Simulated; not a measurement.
# Sn4O8, a composed functional: a self-consistent calculation at fixed positions

Program: an electronic-structure code (development build), plane waves with its own PAW datasets. The cell is strained, with displaced atoms. It was generated, and needn't be a real material.

## Input

Lengths are in Å, energies in eV and positions fractional. Keys for the starting density, mixing and convergence are left out.

```yaml
crystal:
  lattice:
    - [4.798276, 0.068865, 0.145358]
    - [0.068865, 4.774507, 0.187457]
    - [0.195518, 0.252144, 6.536915]
  atoms:
    - { symbol: Sn, position: [0.00077, 0.016757, 0.999097] }
    - { symbol: Sn, position: [0.010725, 0.988401, 0.50855] }
    - { symbol: Sn, position: [0.516484, 0.51445, 0.269184] }
    - { symbol: Sn, position: [0.505296, 0.50704, 0.745711] }
    - { symbol: O, position: [0.306507, 0.318662, 0.974623] }
    - { symbol: O, position: [0.315437, 0.29739, 0.494213] }
    - { symbol: O, position: [0.234242, 0.808655, 0.256334] }
    - { symbol: O, position: [0.201275, 0.817606, 0.760917] }
    - { symbol: O, position: [0.738701, 0.701997, 0.990135] }
    - { symbol: O, position: [0.697019, 0.690512, 0.482225] }
    - { symbol: O, position: [0.825962, 0.200948, 0.249765] }
    - { symbol: O, position: [0.802958, 0.184558, 0.73612] }
kpoints:
  mp_grid: { grid: [4, 4, 3], shift: [0.5, 0.5, 0.5] }
magnetization:
  spin_polarized: false
scf:
  occupations: { method: fermi_dirac }
  lower_state_search: "off"
hamiltonian:
  pseudopotentials: { kind: paw }
  xc: { exchange: { slater: 0.58, rpw86: 0.42 }, correlation: lda }
basis:
  ecutwfc: 420
```

## Result

- Free energy: -28465.9922 eV per cell, -2372.1660 eV per atom (its zero depends on the PAW datasets)
- Energy extrapolated to zero smearing: -28465.9921 eV per cell
- Valence electrons: 104
- k-points at the start of the run: 24
- Spin: not polarised

Electrons near each atom are the smooth valence density's integral over a sphere (radii in Å: Sn 1.40, O 0.95). The spheres may overlap, only waves up to 11 Å⁻¹ are summed, and the values aren't ionic charges.

| Atom | Electrons |
|---|---|
| Sn 1 | 12.62 |
| Sn 2 | 12.58 |
| Sn 3 | 12.87 |
| Sn 4 | 12.69 |
| O 5 | 5.74 |
| O 6 | 5.75 |
| O 7 | 5.75 |
| O 8 | 5.77 |
| O 9 | 5.69 |
| O 10 | 5.80 |
| O 11 | 5.73 |
| O 12 | 5.77 |

Long-wave Fourier components of the smooth valence density, as its integral over the cell times exp(-iG·r), in electrons:

| h k l | d, Å | Re | Im |
|---|---|---|---|
| 0 0 1 | 6.513 | -2.07 | 1.17 |
| 1 0 0 | 4.791 | 0.24 | 0.49 |
| 0 1 0 | 4.763 | 0.51 | 1.03 |
| 0 1 1 | 3.993 | 2.17 | 0.25 |
| 1 0 1 | 3.972 | 4.05 | 0.95 |
| 1 0 -1 | 3.756 | 1.94 | -0.59 |
| 0 1 -1 | 3.712 | -0.14 | -1.82 |
| 1 1 0 | 3.421 | 38.7 | -3.90 |
| 1 -1 0 | 3.336 | 38.7 | -0.54 |
| 0 0 2 | 3.257 | -0.08 | 4.44 |
| 1 1 1 | 3.157 | -5.52 | 1.38 |
| 1 -1 -1 | 2.985 | -2.02 | 0.15 |
| 1 -1 1 | 2.954 | -0.09 | 2.95 |
| 1 1 -1 | 2.915 | 1.29 | 0.22 |

This state isn't known to be the ground state.
